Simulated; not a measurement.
# F3RbCa, r2SCAN: a self-consistent calculation at fixed positions

Program: an electronic-structure code (development build), plane waves with its own PAW datasets. The cell is strained, with displaced atoms. It was generated, and needn't be a real material.

## Input

Lengths are in Å, energies in eV and positions fractional. Keys for the starting density, mixing and convergence are left out.

```yaml
crystal:
  lattice:
    - [4.534126, 0.067728, 0.023581]
    - [0.067728, 4.325271, 0.011699]
    - [0.023581, 0.011699, 4.472414]
  atoms:
    - { symbol: F, position: [0.02237, 0.488881, 0.487724] }
    - { symbol: F, position: [0.479024, 0.996048, 0.420103] }
    - { symbol: F, position: [0.504083, 0.480546, 0.942615] }
    - { symbol: Rb, position: [0.037307, 0.977682, 0.017984] }
    - { symbol: Ca, position: [0.517429, 0.529279, 0.517036] }
kpoints:
  mp_grid: { grid: [4, 4, 4], shift: [0.5, 0.0, 0.0] }
magnetization:
  spin_polarized: false
scf:
  occupations: { method: fermi_dirac }
  lower_state_search: "off"
hamiltonian:
  pseudopotentials: { kind: paw }
  xc: r2scan
basis:
  ecutwfc: 500
```

## Result

- Free energy: -7538.1376 eV per cell, -1507.6275 eV per atom (its zero depends on the PAW datasets)
- Energy extrapolated to zero smearing: -7538.1376 eV per cell
- Valence electrons: 40
- k-points at the start of the run: 32
- Spin: not polarised

Electrons near each atom are the smooth valence density's integral over a sphere (radii in Å: F 0.96, Rb 1.40, Ca 1.40). The spheres may overlap, only waves up to 11 Å⁻¹ are summed, and the values aren't ionic charges.

| Atom | Electrons |
|---|---|
| F 1 | 6.74 |
| F 2 | 6.76 |
| F 3 | 6.78 |
| Rb 4 | 7.46 |
| Ca 5 | 8.95 |

Long-wave Fourier components of the smooth valence density, as the integral over the cell of the density times exp(-iG·r), in electrons:

| h k l | d, Å | Re | Im |
|---|---|---|---|
| 1 0 0 | 4.532 | -7.82 | -2.23 |
| 0 0 1 | 4.472 | -7.30 | -1.25 |
| 0 1 0 | 4.324 | -7.54 | 1.06 |
| 1 0 1 | 3.200 | 3.53 | -0.91 |
| 1 1 0 | 3.177 | 4.45 | -2.08 |
| 1 0 -1 | 3.167 | 4.78 | 0.76 |
| 0 1 1 | 3.116 | 5.67 | -6.25 |
| 0 1 -1 | 3.101 | 5.13 | 4.56 |
| 1 -1 0 | 3.082 | 4.24 | -1.41 |
| 1 1 1 | 2.604 | 12.4 | 6.70 |
| 1 1 -1 | 2.577 | 13.2 | -2.80 |
| 1 -1 1 | 2.542 | 12.0 | 1.92 |
| 1 -1 -1 | 2.534 | 12.1 | -7.50 |
| 2 0 0 | 2.266 | 19.9 | -2.41 |

This state isn't known to be the ground state.
